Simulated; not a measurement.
# F6Be2K2, a composed functional: a self-consistent calculation at fixed positions

Program: an electronic-structure code (development build), plane waves with its own PAW datasets. The cell is a known structure type with other elements put in, then strained and with its atoms displaced. It was generated, and needn't be a real material.

## Input

Lengths are in Å, energies in eV and positions fractional. Keys for the starting density, mixing and convergence are left out.

```yaml
crystal:
  lattice:
    - [-2.980543, 2.966654, 4.07758]
    - [3.028514, -2.994765, 4.134981]
    - [3.016956, 3.031178, -4.098789]
  atoms:
    - { symbol: F, position: [0.79142, 0.26243, 0.496979] }
    - { symbol: F, position: [0.275343, 0.770296, 0.561301] }
    - { symbol: Be, position: [0.563591, 0.992223, 0.538652] }
    - { symbol: Be, position: [0.06586, 0.495596, 0.496363] }
    - { symbol: K, position: [0.254417, 0.283424, 0.001464] }
    - { symbol: K, position: [0.766746, 0.734795, 0.993023] }
    - { symbol: F, position: [0.773008, 0.253778, 0.975106] }
    - { symbol: F, position: [0.200668, 0.216194, 0.528014] }
    - { symbol: F, position: [0.288124, 0.76806, 0.046244] }
    - { symbol: F, position: [0.727227, 0.715465, 0.461939] }
kpoints:
  mp_grid: { grid: [4, 4, 4], shift: [0.5, 0.0, 0.0] }
magnetization:
  spin_polarized: false
scf:
  occupations: { method: fermi_dirac }
  lower_state_search: "off"
hamiltonian:
  pseudopotentials: { kind: paw }
  xc: { exchange: pbe, correlation: pbe }
basis:
  ecutwfc: 420
```

## Result

- Free energy: -8119.5116 eV per cell, -811.9512 eV per atom (its zero depends on the PAW datasets)
- Energy extrapolated to zero smearing: -8119.5116 eV per cell
- Valence electrons: 64
- k-points at the start of the run: 32
- Spin: not polarised

Electrons near each atom are the smooth valence density's integral over a sphere (radii in Å: F 0.96, Be 1.31, K 1.40). The spheres may overlap, only waves up to 11 Å⁻¹ are summed, and the values aren't ionic charges.

| Atom | Electrons |
|---|---|
| F 1 | 6.65 |
| F 2 | 6.68 |
| Be 3 | 1.36 |
| Be 4 | 1.55 |
| K 5 | 7.85 |
| K 6 | 7.81 |
| F 7 | 6.67 |
| F 8 | 6.67 |
| F 9 | 6.65 |
| F 10 | 6.66 |

Long-wave Fourier components of the smooth valence density, as its integral over the cell times exp(-iG·r), in electrons:

| h k l | d, Å | Re | Im |
|---|---|---|---|
| 0 1 0 | 4.896 | -1.22 | 0.05 |
| 0 1 -1 | 4.860 | -4.34 | -0.27 |
| 1 0 -1 | 4.841 | -3.71 | -0.94 |
| 1 0 0 | 4.827 | 1.61 | 0.18 |
| 0 0 1 | 4.284 | -0.65 | 1.40 |
| 1 -1 0 | 4.232 | -1.02 | 3.59 |
| 1 1 -1 | 4.106 | -0.18 | 5.43 |
| 1 -1 -1 | 3.022 | -0.36 | 1.10 |
| 1 -1 1 | 2.999 | -0.64 | -1.86 |
| 1 1 0 | 2.969 | 0.76 | -9.40 |
| 0 2 -1 | 2.967 | -0.09 | 5.79 |
| 1 1 -2 | 2.959 | 0.80 | -2.67 |
| 2 0 -1 | 2.927 | -0.95 | 6.99 |
| 0 1 1 | 2.581 | 1.05 | 0.83 |

This state isn't known to be the ground state.
